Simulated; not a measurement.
# PdSr2O3, r2SCAN0: a self-consistent calculation at fixed positions

Program: an electronic-structure code (development build), plane waves with its own PAW datasets. The cell matches entry 2242784 of the Crystallography Open Database, at 0.973 times its volume per atom.

## Input

Lengths are in Å, energies in eV and positions fractional. Keys for the starting density, mixing and convergence are left out.

```yaml
crystal:
  lattice:
    - [0.0, 3.945384, 0.0]
    - [3.501526, 0.0, 0.0]
    - [1.750763, 1.972692, -6.361339]
  atoms:
    - { symbol: Pd, position: [0.5, 0.0, 0.0], spin: 1.0 }
    - { symbol: Sr, position: [0.14752, 0.64752, 0.70496] }
    - { symbol: Sr, position: [0.85248, 0.35248, 0.29504] }
    - { symbol: O, position: [0.34021, 0.84021, 0.31958] }
    - { symbol: O, position: [0.65979, 0.15979, 0.68042] }
    - { symbol: O, position: [0.0, 0.0, 0.0] }
kpoints:
  mp_grid: { grid: [3, 3, 2], shift: [0, 0, 0] }
magnetization:
  spin_polarized: true
scf:
  occupations: { method: fermi_dirac }
hamiltonian:
  pseudopotentials: { kind: paw }
  xc: r2scan0
basis:
  ecutwfc: 500
```

## Result

The hybrid ran on the mesh above. Its free energy and density were then corrected to a 5×5×3 mesh, by adding the change that an r2SCAN run showed between the two meshes.

- Free energy: -15804.8271 eV per cell, -2634.1379 eV per atom (its zero depends on the PAW datasets)
- Valence electrons: 56
- k-points at the start of the run: 10
- Spin: collinear, with every site's spin moment under 0.01 μB

Electrons near each atom are the smooth valence density's integral over a sphere (radii in Å: Pd 1.40, Sr 1.40, O 0.95). The spheres may overlap, only waves up to 11 Å⁻¹ are summed, and the values aren't ionic charges.

| Atom | Electrons |
|---|---|
| Pd 1 | 17.76 |
| Sr 2 | 8.11 |
| Sr 3 | 8.11 |
| O 4 | 5.71 |
| O 5 | 5.71 |
| O 6 | 5.81 |

Long-wave Fourier components of the smooth valence density, as its integral over the cell times exp(-iG·r), in electrons:

| h k l | d, Å | Re | Im |
|---|---|---|---|
| 0 0 1 | 6.361 | 12.5 | 0.00 |
| 1 0 0 | 3.768 | -6.78 | 0.00 |
| 1 0 1 | 3.768 | -6.78 | 0.00 |
| 0 1 0 | 3.376 | 16.2 | 0.00 |
| 0 1 1 | 3.376 | 16.2 | 0.00 |
| 0 0 2 | 3.181 | 2.26 | 0.00 |
| 1 0 2 | 2.889 | -6.26 | 0.00 |
| 1 0 -1 | 2.889 | -6.26 | 0.00 |
| 0 1 2 | 2.700 | 13.9 | 0.00 |
| 0 1 -1 | 2.700 | 13.9 | 0.00 |
| 1 1 1 | 2.619 | -22.2 | 0.00 |
| 1 -1 0 | 2.619 | -22.2 | 0.00 |
| 1 1 0 | 2.422 | -0.39 | 0.00 |
| 1 1 2 | 2.422 | -0.39 | 0.00 |

This state isn't known to be the ground state.
